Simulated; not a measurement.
# Ta2V4, PBE: a self-consistent calculation at fixed positions

Program: an electronic-structure code (development build), plane waves with its own PAW datasets. The cell is strained, with displaced atoms. It was generated, and needn't be a real material.

## Input

Lengths are in Å, energies in eV and positions fractional. Keys for the starting density, mixing and convergence are left out.

```yaml
crystal:
  lattice:
    - [-0.004246, 3.589002, 3.717623]
    - [3.538249, 0.061343, 3.652035]
    - [3.589487, 3.574652, 0.010105]
  atoms:
    - { symbol: Ta, position: [0.991461, 0.99624, 0.010032] }
    - { symbol: Ta, position: [0.229723, 0.264432, 0.24954] }
    - { symbol: V, position: [0.638398, 0.622474, 0.624539] }
    - { symbol: V, position: [0.13242, 0.626727, 0.619018] }
    - { symbol: V, position: [0.624314, 0.617139, 0.133053] }
    - { symbol: V, position: [0.63314, 0.127734, 0.637963] }
kpoints:
  mp_grid: { grid: [4, 5, 4], shift: [0.5, 0.5, 0.5] }
magnetization:
  spin_polarized: false
scf:
  occupations: { method: fermi_dirac }
  lower_state_search: "off"
hamiltonian:
  pseudopotentials: { kind: paw }
  xc: pbe
basis:
  ecutwfc: 420
```

## Result

- Free energy: -31514.7647 eV per cell, -5252.4608 eV per atom (its zero depends on the PAW datasets)
- Energy extrapolated to zero smearing: -31514.6477 eV per cell
- Valence electrons: 78
- k-points at the start of the run: 40
- Spin: not polarised

Electrons near each atom are the smooth valence density's integral over a sphere (radii in Å: Ta 1.40, V 1.40). The spheres may overlap, only waves up to 11 Å⁻¹ are summed, and the values aren't ionic charges.

| Atom | Electrons |
|---|---|
| Ta 1 | 11.09 |
| Ta 2 | 11.09 |
| V 3 | 12.54 |
| V 4 | 12.54 |
| V 5 | 12.55 |
| V 6 | 12.58 |

Long-wave Fourier components of the smooth valence density, as its integral over the cell times exp(-iG·r), in electrons:

| h k l | d, Å | Re | Im |
|---|---|---|---|
| 1 0 0 | 4.185 | -3.67 | 6.59 |
| 1 1 1 | 4.180 | -6.47 | -4.52 |
| 0 0 1 | 4.165 | -5.49 | 4.79 |
| 0 1 0 | 4.086 | -6.75 | 5.15 |
| 1 1 0 | 3.679 | 1.05 | 0.33 |
| 0 1 1 | 3.565 | 1.40 | 0.35 |
| 1 0 1 | 3.550 | -1.42 | -1.00 |
| 2 1 1 | 2.582 | 10.5 | 1.41 |
| 1 0 -1 | 2.580 | 10.6 | 1.07 |
| 1 2 1 | 2.541 | 10.5 | 1.65 |
| 1 1 2 | 2.533 | 10.2 | -0.77 |
| 0 1 -1 | 2.528 | 10.3 | -1.48 |
| 1 -1 0 | 2.499 | 9.97 | 0.70 |
| 2 1 0 | 2.224 | 12.8 | 13.3 |

This state isn't known to be the ground state.
